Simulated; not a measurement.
# In6Tb2, PBE +U: a self-consistent calculation at fixed positions

Program: an electronic-structure code (development build), plane waves with its own PAW datasets. The cell matches entry 1539390 of the Crystallography Open Database, at 1.013 times its volume per atom.

## Input

Lengths are in Å, energies in eV and positions fractional. Keys for the starting density, mixing and convergence are left out.

```yaml
crystal:
  lattice:
    - [4.6011586, 0.0, 4.6011586]
    - [0.0, 4.6011586, 0.0]
    - [4.6011586, 0.0, -4.6011586]
  atoms:
    - { symbol: In, position: [0.25, 0.5, 0.75], spin: 0.0 }
    - { symbol: In, position: [0.75, 0.5, 0.25], spin: 0.0 }
    - { symbol: In, position: [0.0, 0.0, 0.5], spin: 0.0 }
    - { symbol: In, position: [0.5, 0.0, 0.0], spin: 0.0 }
    - { symbol: In, position: [0.25, 0.5, 0.25], spin: 0.0 }
    - { symbol: In, position: [0.75, 0.5, 0.75], spin: 0.0 }
    - { symbol: Tb, position: [0.0, 0.0, 0.0], spin: 6.0 }
    - { symbol: Tb, position: [0.5, 0.0, 0.5], spin: 6.0 }
kpoints:
  mp_grid: { grid: [3, 4, 3], shift: [0.5, 0.5, 0.5] }
magnetization:
  spin_polarized: true
scf:
  occupations: { method: fermi_dirac }
  lower_state_search: full
hamiltonian:
  pseudopotentials: { kind: paw }
  xc: pbe
  hubbard:
    projectors: all-electron-ortho-atomic
    sites: [{ species: Tb, l: f, u: 4.73, j: 0.6 }]
basis:
  ecutwfc: 420
```

## Result

- Free energy: -53477.3080 eV per cell, -6684.6635 eV per atom (its zero depends on the PAW datasets)
- Energy extrapolated to zero smearing: -53477.2558 eV per cell
- Valence electrons: 116
- k-points at the start of the run: 18 (the crystal's symmetry wasn't imposed)
- Spin: collinear
- Total spin moment of the cell: about 0.0 μB

Electrons near each atom are the smooth valence density's integral over a sphere (radii in Å: In 1.40, Tb 1.40). The spheres may overlap, only waves up to 11 Å⁻¹ are summed, and the values aren't ionic charges. The spin moments are the program's own, from other spheres that don't overlap.

| Atom | Electrons | Spin moment, μB |
|---|---|---|
| In 1 | 11.50 | 0.00 |
| In 2 | 11.50 | 0.00 |
| In 3 | 11.49 | 0.00 |
| In 4 | 11.49 | 0.00 |
| In 5 | 11.50 | 0.00 |
| In 6 | 11.50 | 0.00 |
| Tb 7 | 16.74 | -6.12 |
| Tb 8 | 16.74 | 6.12 |

Long-wave Fourier components of the smooth valence density, as its integral over the cell times exp(-iG·r), in electrons:

| h k l | d, Å | Re | Im |
|---|---|---|---|
| 0 1 0 | 4.601 | 9.63 | 0.00 |
| 1 0 1 | 4.601 | 9.66 | 0.00 |
| 1 0 -1 | 4.601 | 9.65 | 0.00 |
| 0 0 2 | 3.253 | 8.01 | 0.00 |
| 1 1 1 | 3.253 | 8.02 | 0.00 |
| 1 1 -1 | 3.253 | 8.01 | 0.00 |
| 1 -1 1 | 3.253 | 8.02 | 0.00 |
| 1 -1 -1 | 3.253 | 8.01 | 0.00 |
| 2 0 0 | 3.253 | 8.01 | 0.00 |
| 0 1 2 | 2.656 | 60.9 | 0.00 |
| 0 1 -2 | 2.656 | 60.9 | 0.00 |
| 2 1 0 | 2.656 | 60.9 | 0.00 |
| 2 -1 0 | 2.656 | 60.9 | 0.00 |
| 0 2 0 | 2.301 | 52.1 | 0.00 |

This state isn't known to be the ground state. An open f shell has many self-consistent states, and a run often ends in a higher one.
